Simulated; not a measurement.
# Br6Na2Ti, r2SCAN: a self-consistent calculation at fixed positions

Program: an electronic-structure code (development build), plane waves with its own PAW datasets. The cell is a known structure type with other elements put in, at an estimated volume. It was generated, and needn't be a real material.

## Input

Lengths are in Å, energies in eV and positions fractional. Keys for the starting density, mixing and convergence are left out.

```yaml
crystal:
  lattice:
    - [0.0, 4.882644, 4.882644]
    - [4.882644, 0.0, 4.882644]
    - [4.882644, 4.882644, 0.0]
  atoms:
    - { symbol: Br, position: [0.76, 0.24, 0.24] }
    - { symbol: Br, position: [0.24, 0.76, 0.24] }
    - { symbol: Br, position: [0.24, 0.76, 0.76] }
    - { symbol: Br, position: [0.76, 0.24, 0.76] }
    - { symbol: Br, position: [0.24, 0.24, 0.76] }
    - { symbol: Br, position: [0.76, 0.76, 0.24] }
    - { symbol: Na, position: [0.25, 0.25, 0.25] }
    - { symbol: Na, position: [0.75, 0.75, 0.75] }
    - { symbol: Ti, position: [0.0, 0.0, 0.0] }
kpoints:
  mp_grid: { grid: [3, 3, 3], shift: [0.0, 0.0, 0.0] }
magnetization:
  spin_polarized: false
scf:
  occupations: { method: fermi_dirac }
  lower_state_search: "off"
hamiltonian:
  pseudopotentials: { kind: paw }
  xc: r2scan
basis:
  ecutwfc: 500
```

## Result

- Free energy: -22250.6177 eV per cell, -2472.2909 eV per atom (its zero depends on the PAW datasets)
- Energy extrapolated to zero smearing: -22250.6175 eV per cell
- Valence electrons: 72
- k-points at the start of the run: 4
- Spin: not polarised

Electrons near each atom are the smooth valence density's integral over a sphere (radii in Å: Br 1.40, Na 1.40, Ti 1.40). The spheres may overlap, only waves up to 11 Å⁻¹ are summed, and the values aren't ionic charges.

| Atom | Electrons |
|---|---|
| Br 1 | 6.23 |
| Br 2 | 6.23 |
| Br 3 | 6.23 |
| Br 4 | 6.23 |
| Br 5 | 6.23 |
| Br 6 | 6.23 |
| Na 7 | 8.07 |
| Na 8 | 8.07 |
| Ti 9 | 11.53 |

Long-wave Fourier components of the smooth valence density, as its integral over the cell times exp(-iG·r), in electrons:

| h k l | d, Å | Re | Im |
|---|---|---|---|
| 0 0 1 | 5.638 | 12.1 | 0.00 |
| 0 1 0 | 5.638 | 12.1 | 0.00 |
| 1 0 0 | 5.638 | 12.1 | 0.00 |
| 1 1 1 | 5.638 | 12.1 | 0.00 |
| 0 1 1 | 4.883 | 4.45 | 0.00 |
| 1 0 1 | 4.883 | 4.45 | 0.00 |
| 1 1 0 | 4.883 | 4.45 | 0.00 |
| 0 1 -1 | 3.453 | 14.6 | 0.00 |
| 1 0 -1 | 3.453 | 14.6 | 0.00 |
| 1 1 2 | 3.453 | 14.6 | 0.00 |
| 1 2 1 | 3.453 | 14.6 | 0.00 |
| 1 -1 0 | 3.453 | 14.6 | 0.00 |
| 2 1 1 | 3.453 | 14.6 | 0.00 |
| 0 1 2 | 2.944 | 6.73 | 0.00 |

This state isn't known to be the ground state.
